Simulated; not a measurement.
# Gd2Zn5Ge3, PBE: a self-consistent calculation at fixed positions

Program: an electronic-structure code (development build), plane waves with its own PAW datasets. The cell is a crystal's, with a point defect. It was generated, and needn't be a real material.

## Input

Lengths are in Å, energies in eV and positions fractional. Keys for the starting density, mixing and convergence are left out.

```yaml
crystal:
  lattice:
    - [3.684043, 6.441371, 0.132351]
    - [-3.698237, 6.449566, 0.09848]
    - [0.017973, 0.070716, 3.976608]
  atoms:
    - { symbol: Gd, position: [0.306757, 0.383166, 0.054664] }
    - { symbol: Gd, position: [0.714217, 0.644323, 0.017643] }
    - { symbol: Zn, position: [0.28655, 0.027595, 0.419858] }
    - { symbol: Zn, position: [0.993502, 0.730108, 0.47115] }
    - { symbol: Ge, position: [0.4494, 0.589137, 0.497238] }
    - { symbol: Ge, position: [0.604425, 0.989963, 0.516299] }
    - { symbol: Ge, position: [0.9718, 0.398883, 0.519071] }
    - { symbol: Zn, position: [0.256023, 0.750448, 0.0383] }
    - { symbol: Zn, position: [0.791601, 0.986176, 0.032675] }
    - { symbol: Zn, position: [0.975799, 0.15979, 0.984454] }
kpoints:
  mp_grid: { grid: [3, 3, 5], shift: [0.0, 0.0, 0.0] }
magnetization:
  spin_polarized: false
scf:
  occupations: { method: fermi_dirac }
  lower_state_search: "off"
hamiltonian:
  pseudopotentials: { kind: paw }
  xc: pbe
basis:
  ecutwfc: 420
```

## Result

- Free energy: -48131.7614 eV per cell, -4813.1761 eV per atom (its zero depends on the PAW datasets)
- Energy extrapolated to zero smearing: -48130.9587 eV per cell
- Valence electrons: 138
- k-points at the start of the run: 23
- Spin: not polarised

Electrons near each atom are the smooth valence density's integral over a sphere (radii in Å: Gd 1.40, Zn 1.40, Ge 1.40). The spheres may overlap, only waves up to 11 Å⁻¹ are summed, and the values aren't ionic charges.

| Atom | Electrons |
|---|---|
| Gd 1 | 15.95 |
| Gd 2 | 16.04 |
| Zn 3 | 11.39 |
| Zn 4 | 11.42 |
| Ge 5 | 13.07 |
| Ge 6 | 13.21 |
| Ge 7 | 13.17 |
| Zn 8 | 11.64 |
| Zn 9 | 11.60 |
| Zn 10 | 11.31 |

Long-wave Fourier components of the smooth valence density, as its integral over the cell times exp(-iG·r), in electrons:

| h k l | d, Å | Re | Im |
|---|---|---|---|
| 1 1 0 | 6.442 | -8.62 | 0.03 |
| 0 1 0 | 6.412 | -3.39 | 13.5 |
| 1 0 0 | 6.399 | 3.10 | -2.21 |
| 0 0 1 | 3.975 | 2.06 | -13.2 |
| 1 2 0 | 3.716 | -7.55 | 17.4 |
| 2 1 0 | 3.708 | -1.36 | -22.0 |
| 1 -1 0 | 3.691 | 7.34 | 19.7 |
| 1 1 1 | 3.438 | 18.0 | 5.98 |
| 1 0 1 | 3.416 | -2.73 | 6.58 |
| 0 1 1 | 3.393 | 1.62 | -5.17 |
| 0 1 -1 | 3.364 | -4.51 | -2.15 |
| 1 0 -1 | 3.338 | 13.3 | 2.47 |
| 1 1 -1 | 3.330 | 12.0 | 5.01 |
| 2 2 0 | 3.221 | -13.2 | -3.46 |

This state isn't known to be the ground state.
